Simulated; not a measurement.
# Ni4Hf2, HSE06: a self-consistent calculation at fixed positions

Program: an electronic-structure code (development build), plane waves with its own PAW datasets. The cell is strained, with displaced atoms. It was generated, and needn't be a real material.

## Input

Lengths are in Å, energies in eV and positions fractional. Keys for the starting density, mixing and convergence are left out.

```yaml
crystal:
  lattice:
    - [0.000468, 3.527137, 3.528996]
    - [3.563689, -0.017942, 3.547405]
    - [3.548982, 3.53084, -0.003235]
  atoms:
    - { symbol: Ni, position: [0.654777, 0.624916, 0.591828] }
    - { symbol: Ni, position: [0.14181, 0.606351, 0.627775] }
    - { symbol: Ni, position: [0.610908, 0.62444, 0.091892] }
    - { symbol: Ni, position: [0.640982, 0.140815, 0.60125] }
    - { symbol: Hf, position: [0.031332, 0.969704, 0.965218] }
    - { symbol: Hf, position: [0.233125, 0.237874, 0.268614] }
kpoints:
  mp_grid: { grid: [3, 3, 3], shift: [0, 0, 0] }
magnetization:
  spin_polarized: false
scf:
  occupations: { method: gaussian, width: 0.0349 }
hamiltonian:
  pseudopotentials: { kind: paw }
  xc: hse06
basis:
  ecutwfc: 420
```

## Result

The hybrid ran on the mesh above. Its free energy and density were then corrected to a 5×5×5 mesh, by adding the change that a PBE run showed between the two meshes.

- Free energy: -54795.3595 eV per cell, -9132.5599 eV per atom (its zero depends on the PAW datasets)
- Valence electrons: 124
- k-points at the start of the run: 14
- Spin: not polarised

Electrons near each atom are the smooth valence density's integral over a sphere (radii in Å: Ni 1.38, Hf 1.40). The spheres may overlap, only waves up to 11 Å⁻¹ are summed, and the values aren't ionic charges.

| Atom | Electrons |
|---|---|
| Ni 1 | 17.88 |
| Ni 2 | 17.87 |
| Ni 3 | 17.84 |
| Ni 4 | 17.87 |
| Hf 5 | 23.83 |
| Hf 6 | 23.84 |

Long-wave Fourier components of the smooth valence density, as its integral over the cell times exp(-iG·r), in electrons:

| h k l | d, Å | Re | Im |
|---|---|---|---|
| 0 1 0 | 4.113 | -2.56 | 2.88 |
| 0 0 1 | 4.090 | -5.58 | 4.41 |
| 1 1 1 | 4.085 | -0.28 | 1.04 |
| 1 0 0 | 4.084 | 1.66 | -1.76 |
| 0 1 1 | 3.556 | -0.88 | 8.50 |
| 1 1 0 | 3.540 | 1.70 | -3.57 |
| 1 0 1 | 3.538 | -1.48 | -0.11 |
| 1 2 1 | 2.514 | 28.4 | 14.7 |
| 1 -1 0 | 2.513 | 29.2 | -3.75 |
| 0 1 -1 | 2.510 | 30.1 | 7.16 |
| 1 0 -1 | 2.503 | 27.3 | -8.05 |
| 1 1 2 | 2.503 | 30.6 | -2.44 |
| 2 1 1 | 2.495 | 29.1 | 9.04 |
| 0 2 1 | 2.148 | 24.6 | 37.3 |

This state isn't known to be the ground state.
